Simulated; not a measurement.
# Ho2Se6Mn2, r2SCAN: a self-consistent calculation at fixed positions

Program: an electronic-structure code (development build), plane waves with its own PAW datasets. The cell is a known structure type with other elements put in, at an estimated volume. It was generated, and needn't be a real material.

## Input

Lengths are in Å, energies in eV and positions fractional. Keys for the starting density, mixing and convergence are left out.

```yaml
crystal:
  lattice:
    - [3.928897, 0.0, 0.0]
    - [1.964448, -6.236383, 0.0]
    - [0.0, 0.0, -9.05438]
  atoms:
    - { symbol: Ho, position: [0.74907, 0.50186, 0.75] }
    - { symbol: Ho, position: [0.25093, 0.49814, 0.25] }
    - { symbol: Se, position: [0.08274, 0.83452, 0.75] }
    - { symbol: Se, position: [0.91726, 0.16548, 0.25] }
    - { symbol: Mn, position: [0.0, 0.0, 0.0] }
    - { symbol: Mn, position: [0.0, 0.0, 0.5] }
    - { symbol: Se, position: [0.35502, 0.28996, 0.94136] }
    - { symbol: Se, position: [0.64498, 0.71004, 0.44136] }
    - { symbol: Se, position: [0.64498, 0.71004, 0.05864] }
    - { symbol: Se, position: [0.35502, 0.28996, 0.55864] }
kpoints:
  mp_grid: { grid: [5, 3, 2], shift: [0.0, 0.0, 0.5] }
magnetization:
  spin_polarized: false
scf:
  occupations: { method: gaussian, width: 0.0196 }
  lower_state_search: standard
hamiltonian:
  pseudopotentials: { kind: paw }
  xc: r2scan
basis:
  ecutwfc: 500
```

## Result

- Free energy: -63340.1384 eV per cell, -6334.0138 eV per atom (its zero depends on the PAW datasets)
- Energy extrapolated to zero smearing: -63340.1309 eV per cell
- Valence electrons: 168
- k-points at the start of the run: 8
- Spin: not polarised

Electrons near each atom are the smooth valence density's integral over a sphere (radii in Å: Ho 1.40, Se 1.40, Mn 1.40). The spheres may overlap, only waves up to 11 Å⁻¹ are summed, and the values aren't ionic charges.

| Atom | Electrons |
|---|---|
| Ho 1 | 18.84 |
| Ho 2 | 18.84 |
| Se 3 | 15.11 |
| Se 4 | 15.11 |
| Mn 5 | 14.16 |
| Mn 6 | 14.16 |
| Se 7 | 15.02 |
| Se 8 | 15.02 |
| Se 9 | 15.02 |
| Se 10 | 15.02 |

Long-wave Fourier components of the smooth valence density, as its integral over the cell times exp(-iG·r), in electrons:

| h k l | d, Å | Re | Im |
|---|---|---|---|
| 0 1 0 | 6.236 | -9.46 | 0.00 |
| 0 1 1 | 5.136 | -5.01 | 0.00 |
| 0 1 -1 | 5.136 | 5.01 | 0.00 |
| 0 0 2 | 4.527 | 4.28 | 0.00 |
| 1 0 0 | 3.747 | 14.1 | 0.00 |
| 1 1 0 | 3.747 | 14.1 | 0.00 |
| 0 1 2 | 3.664 | 32.0 | 0.00 |
| 0 1 -2 | 3.664 | 32.0 | 0.00 |
| 1 0 1 | 3.462 | -4.11 | 0.00 |
| 1 0 -1 | 3.462 | 4.11 | 0.00 |
| 1 1 1 | 3.462 | 4.11 | 0.00 |
| 1 1 -1 | 3.462 | -4.11 | 0.00 |
| 0 2 0 | 3.118 | -1.11 | 0.00 |
| 0 2 1 | 2.948 | -25.5 | 0.00 |

This state isn't known to be the ground state.
